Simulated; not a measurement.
# CoFe, HSE06: a self-consistent calculation at fixed positions

Program: an electronic-structure code (development build), plane waves with its own PAW datasets. The cell matches entry 9004229 of the Crystallography Open Database, at 0.963 times its volume per atom.

## Input

Lengths are in Å, energies in eV and positions fractional. Keys for the starting density, mixing and convergence are left out.

```yaml
crystal:
  lattice:
    - [2.82152559, 0.0, 0.0]
    - [0.0, 2.82152559, 0.0]
    - [0.0, 0.0, 2.82152559]
  atoms:
    - { symbol: Co, position: [0.0, 0.0, 0.0], spin: 3.0 }
    - { symbol: Fe, position: [0.5, 0.5, 0.5], spin: -4.0 }
kpoints:
  mp_grid: { grid: [4, 4, 4], shift: [0, 0, 0] }
magnetization:
  spin_polarized: true
scf:
  occupations: { method: fermi_dirac }
hamiltonian:
  pseudopotentials: { kind: paw }
  xc: hse06
basis:
  ecutwfc: 420
```

## Result

The hybrid ran on the mesh above. Its free energy and density were then corrected to a 6×6×6 mesh, by adding the change that a PBE run showed between the two meshes.

- Free energy: -9604.0250 eV per cell, -4802.0125 eV per atom (its zero depends on the PAW datasets)
- Valence electrons: 33
- k-points at the start of the run: 10
- Spin: collinear
- Total spin moment of the cell: about -4.7 μB

Electrons near each atom are the smooth valence density's integral over a sphere (radii in Å: Co 1.39, Fe 1.40). The spheres may overlap, only waves up to 11 Å⁻¹ are summed, and the values aren't ionic charges. The spin moments are the program's own, from other spheres that don't overlap.

| Atom | Electrons | Spin moment, μB |
|---|---|---|
| Co 1 | 17.01 | -1.94 |
| Fe 2 | 15.90 | -3.31 |

Long-wave Fourier components of the smooth valence density, as its integral over the cell times exp(-iG·r), in electrons:

| h k l | d, Å | Re | Im |
|---|---|---|---|
| 0 0 1 | 2.821 | 1.25 | 0.00 |
| 0 1 0 | 2.821 | 1.25 | 0.00 |
| 1 0 0 | 2.821 | 1.25 | 0.00 |
| 0 1 1 | 1.995 | 17.8 | 0.00 |
| 0 1 -1 | 1.995 | 17.8 | 0.00 |
| 1 0 1 | 1.995 | 17.8 | 0.00 |
| 1 0 -1 | 1.995 | 17.8 | 0.00 |
| 1 1 0 | 1.995 | 17.8 | 0.00 |
| 1 -1 0 | 1.995 | 17.8 | 0.00 |
| 1 1 1 | 1.629 | 1.18 | 0.00 |
| 1 1 -1 | 1.629 | 1.18 | 0.00 |
| 1 -1 1 | 1.629 | 1.18 | 0.00 |
| 1 -1 -1 | 1.629 | 1.18 | 0.00 |
| 0 0 2 | 1.411 | 11.9 | 0.00 |

This state isn't known to be the ground state.
